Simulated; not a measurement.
# MnCl3Rb, PBE +U: a self-consistent calculation at fixed positions

Program: an electronic-structure code (development build), plane waves with its own PAW datasets. The cell is a known structure type with other elements put in, at an estimated volume. It was generated, and needn't be a real material.

## Input

Lengths are in Å, energies in eV and positions fractional. Keys for the starting density, mixing and convergence are left out.

```yaml
crystal:
  lattice:
    - [5.23758539, 0.0, 0.0]
    - [0.0, 5.23758539, 0.0]
    - [0.0, 0.0, 5.23758539]
  atoms:
    - { symbol: Mn, position: [0.0, 0.0, 0.0], spin: 5.0 }
    - { symbol: Cl, position: [0.5, 0.0, 0.0] }
    - { symbol: Cl, position: [0.0, 0.5, 0.0] }
    - { symbol: Cl, position: [0.0, 0.0, 0.5] }
    - { symbol: Rb, position: [0.5, 0.5, 0.5] }
kpoints:
  mp_grid: { grid: [4, 4, 4], shift: [0.5, 0.5, 0.5] }
magnetization:
  spin_polarized: true
scf:
  occupations: { method: fermi_dirac }
hamiltonian:
  pseudopotentials: { kind: paw }
  xc: pbe
  hubbard:
    projectors: all-electron-ortho-atomic
    sites: [{ species: Mn, l: d, u_eff: 6.7 }]
basis:
  ecutwfc: 420
```

## Result

- Free energy: -10411.0913 eV per cell, -2082.2183 eV per atom (its zero depends on the PAW datasets)
- Energy extrapolated to zero smearing: -10411.0913 eV per cell
- Valence electrons: 45
- k-points at the start of the run: 4
- Spin: collinear
- Total spin moment of the cell: about 5.0 μB

Electrons near each atom are the smooth valence density's integral over a sphere (radii in Å: Mn 1.40, Cl 1.28, Rb 1.40). The spheres may overlap, only waves up to 11 Å⁻¹ are summed, and the values aren't ionic charges. The spin moments are the program's own, from other spheres that don't overlap.

| Atom | Electrons | Spin moment, μB |
|---|---|---|
| Mn 1 | 13.62 | 4.62 |
| Cl 2 | 6.23 | 0.01 |
| Cl 3 | 6.23 | 0.01 |
| Cl 4 | 6.23 | 0.01 |
| Rb 5 | 7.42 | 0.00 |

Eigenvalues of the Hubbard occupation matrices (spin up; spin down):

- Mn 1 3d: 1.00 1.00 1.00 1.00 1.00; 0.01 0.01 0.01 0.06 0.06

Long-wave Fourier components of the smooth valence density, as the integral over the cell of the density times exp(-iG·r), in electrons:

| h k l | d, Å | Re | Im |
|---|---|---|---|
| 0 0 1 | 5.238 | 11.8 | 0.00 |
| 0 1 0 | 5.238 | 11.8 | 0.00 |
| 1 0 0 | 5.238 | 11.8 | 0.00 |
| 0 1 1 | 3.704 | 12.0 | 0.00 |
| 0 1 -1 | 3.704 | 12.0 | 0.00 |
| 1 0 1 | 3.704 | 12.0 | 0.00 |
| 1 0 -1 | 3.704 | 12.0 | 0.00 |
| 1 1 0 | 3.704 | 12.0 | 0.00 |
| 1 -1 0 | 3.704 | 12.0 | 0.00 |
| 1 1 1 | 3.024 | -4.67 | 0.00 |
| 1 1 -1 | 3.024 | -4.67 | 0.00 |
| 1 -1 1 | 3.024 | -4.67 | 0.00 |
| 1 -1 -1 | 3.024 | -4.67 | 0.00 |
| 0 0 2 | 2.619 | 21.3 | 0.00 |

This state isn't known to be the ground state.
